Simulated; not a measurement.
# Ce4Si4Os4, PBE: a self-consistent calculation at fixed positions

Program: an electronic-structure code (development build), plane waves with its own PAW datasets. The cell is strained, with displaced atoms. It was generated, and needn't be a real material.

## Input

Lengths are in Å, energies in eV and positions fractional. Keys for the starting density, mixing and convergence are left out.

```yaml
crystal:
  lattice:
    - [4.221333, 0.010636, -7.094032]
    - [0.026773, 4.212672, 0.009666]
    - [4.241248, 0.04291, 7.105961]
  atoms:
    - { symbol: Ce, position: [0.297311, 0.267774, 0.971992] }
    - { symbol: Ce, position: [0.783377, 0.248974, 0.46013] }
    - { symbol: Ce, position: [0.226049, 0.731599, 0.55691] }
    - { symbol: Ce, position: [0.71847, 0.743846, 0.029725] }
    - { symbol: Si, position: [0.044501, 0.267815, 0.215181] }
    - { symbol: Si, position: [0.557468, 0.293689, 0.708312] }
    - { symbol: Si, position: [0.46624, 0.750358, 0.302435] }
    - { symbol: Si, position: [0.962892, 0.746951, 0.790687] }
    - { symbol: Os, position: [0.357559, 0.246382, 0.366387] }
    - { symbol: Os, position: [0.870115, 0.253167, 0.862064] }
    - { symbol: Os, position: [0.129699, 0.747822, 0.139053] }
    - { symbol: Os, position: [0.629239, 0.761249, 0.621602] }
kpoints:
  mp_grid: { grid: [3, 4, 3], shift: [0.5, 0.5, 0.0] }
magnetization:
  spin_polarized: false
scf:
  occupations: { method: fermi_dirac }
  lower_state_search: "off"
hamiltonian:
  pseudopotentials: { kind: paw }
  xc: pbe
basis:
  ecutwfc: 420
```

## Result

- Free energy: -74390.2588 eV per cell, -6199.1882 eV per atom (its zero depends on the PAW datasets)
- Energy extrapolated to zero smearing: -74389.8423 eV per cell
- Valence electrons: 128
- k-points at the start of the run: 18
- Spin: not polarised

Electrons near each atom are the smooth valence density's integral over a sphere (radii in Å: Ce 1.40, Si 1.40, Os 1.40). The spheres may overlap, only waves up to 11 Å⁻¹ are summed, and the values aren't ionic charges.

| Atom | Electrons |
|---|---|
| Ce 1 | 9.33 |
| Ce 2 | 9.36 |
| Ce 3 | 9.34 |
| Ce 4 | 9.36 |
| Si 5 | 4.03 |
| Si 6 | 4.14 |
| Si 7 | 3.97 |
| Si 8 | 3.86 |
| Os 9 | 15.16 |
| Os 10 | 15.16 |
| Os 11 | 15.10 |
| Os 12 | 15.24 |

Long-wave Fourier components of the smooth valence density, as its integral over the cell times exp(-iG·r), in electrons:

| h k l | d, Å | Re | Im |
|---|---|---|---|
| 0 0 1 | 7.278 | -1.20 | 0.13 |
| 1 0 0 | 7.260 | -0.42 | -0.32 |
| 1 0 -1 | 7.100 | 46.8 | 0.22 |
| 1 0 1 | 4.231 | -3.99 | -0.25 |
| 0 1 0 | 4.212 | -2.07 | 0.06 |
| 1 0 -2 | 4.136 | -1.62 | 1.74 |
| 2 0 -1 | 4.126 | 2.36 | 0.67 |
| 0 1 1 | 3.667 | -1.70 | -0.79 |
| 1 1 0 | 3.657 | -0.81 | 0.78 |
| 0 0 2 | 3.639 | 10.9 | -0.93 |
| 2 0 0 | 3.630 | -20.3 | 0.90 |
| 1 -1 0 | 3.630 | -0.31 | 1.90 |
| 1 -1 -1 | 3.630 | 16.8 | -0.95 |
| 0 1 -1 | 3.625 | -0.67 | -0.10 |

This state isn't known to be the ground state.
